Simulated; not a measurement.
# MgAlF5, PBE: a self-consistent calculation at fixed positions

Program: an electronic-structure code (development build), plane waves with its own PAW datasets. The cell matches entry 9017774 of the Crystallography Open Database, at 1.047 times its volume per atom.

## Input

Lengths are in Å, energies in eV and positions fractional. Keys for the starting density, mixing and convergence are left out.

```yaml
crystal:
  lattice:
    - [0.0, 0.0, 3.597237]
    - [3.68963, -3.108366, 1.798619]
    - [3.68963, 3.108366, -1.798619]
  atoms:
    - { symbol: Mg, position: [0.0, 0.0, 0.0] }
    - { symbol: Al, position: [0.0, 0.5, 0.5] }
    - { symbol: F, position: [0.0, 0.74, 0.74] }
    - { symbol: F, position: [0.0, 0.26, 0.26] }
    - { symbol: F, position: [0.5, 0.5, 0.5] }
    - { symbol: F, position: [0.71, 0.79, 0.21] }
    - { symbol: F, position: [0.29, 0.21, 0.79] }
kpoints:
  mp_grid: { grid: [6, 4, 4], shift: [0.0, 0.5, 0.5] }
magnetization:
  spin_polarized: false
scf:
  occupations: { method: fermi_dirac }
  lower_state_search: "off"
hamiltonian:
  pseudopotentials: { kind: paw }
  xc: pbe
basis:
  ecutwfc: 420
```

## Result

- Free energy: -6513.6278 eV per cell, -930.5183 eV per atom (its zero depends on the PAW datasets)
- Energy extrapolated to zero smearing: -6513.6278 eV per cell
- Valence electrons: 48
- k-points at the start of the run: 32
- Spin: not polarised

Electrons near each atom are the smooth valence density's integral over a sphere (radii in Å: Mg 1.40, Al 1.40, F 0.96). The spheres may overlap, only waves up to 11 Å⁻¹ are summed, and the values aren't ionic charges.

| Atom | Electrons |
|---|---|
| Mg 1 | 9.33 |
| Al 2 | 4.94 |
| F 3 | 6.81 |
| F 4 | 6.81 |
| F 5 | 6.84 |
| F 6 | 6.78 |
| F 7 | 6.78 |

Long-wave Fourier components of the smooth valence density, as its integral over the cell times exp(-iG·r), in electrons:

| h k l | d, Å | Re | Im |
|---|---|---|---|
| 0 0 1 | 4.754 | 2.88 | 0.00 |
| 0 1 0 | 4.754 | 2.88 | 0.00 |
| 0 1 1 | 3.690 | 14.3 | 0.00 |
| 1 1 0 | 3.233 | 0.23 | 0.00 |
| 1 0 -1 | 3.233 | 0.23 | 0.00 |
| 1 0 0 | 3.114 | 10.4 | 0.00 |
| 1 1 -1 | 3.114 | 10.4 | 0.00 |
| 0 1 -1 | 3.108 | 14.6 | 0.00 |
| 1 0 -2 | 2.380 | -10.0 | 0.00 |
| 1 1 1 | 2.380 | -10.0 | 0.00 |
| 1 2 0 | 2.380 | -10.0 | 0.00 |
| 1 -1 -1 | 2.380 | -10.0 | 0.00 |
| 0 0 2 | 2.377 | -6.51 | 0.00 |
| 0 2 0 | 2.377 | -6.51 | 0.00 |

This state isn't known to be the ground state.
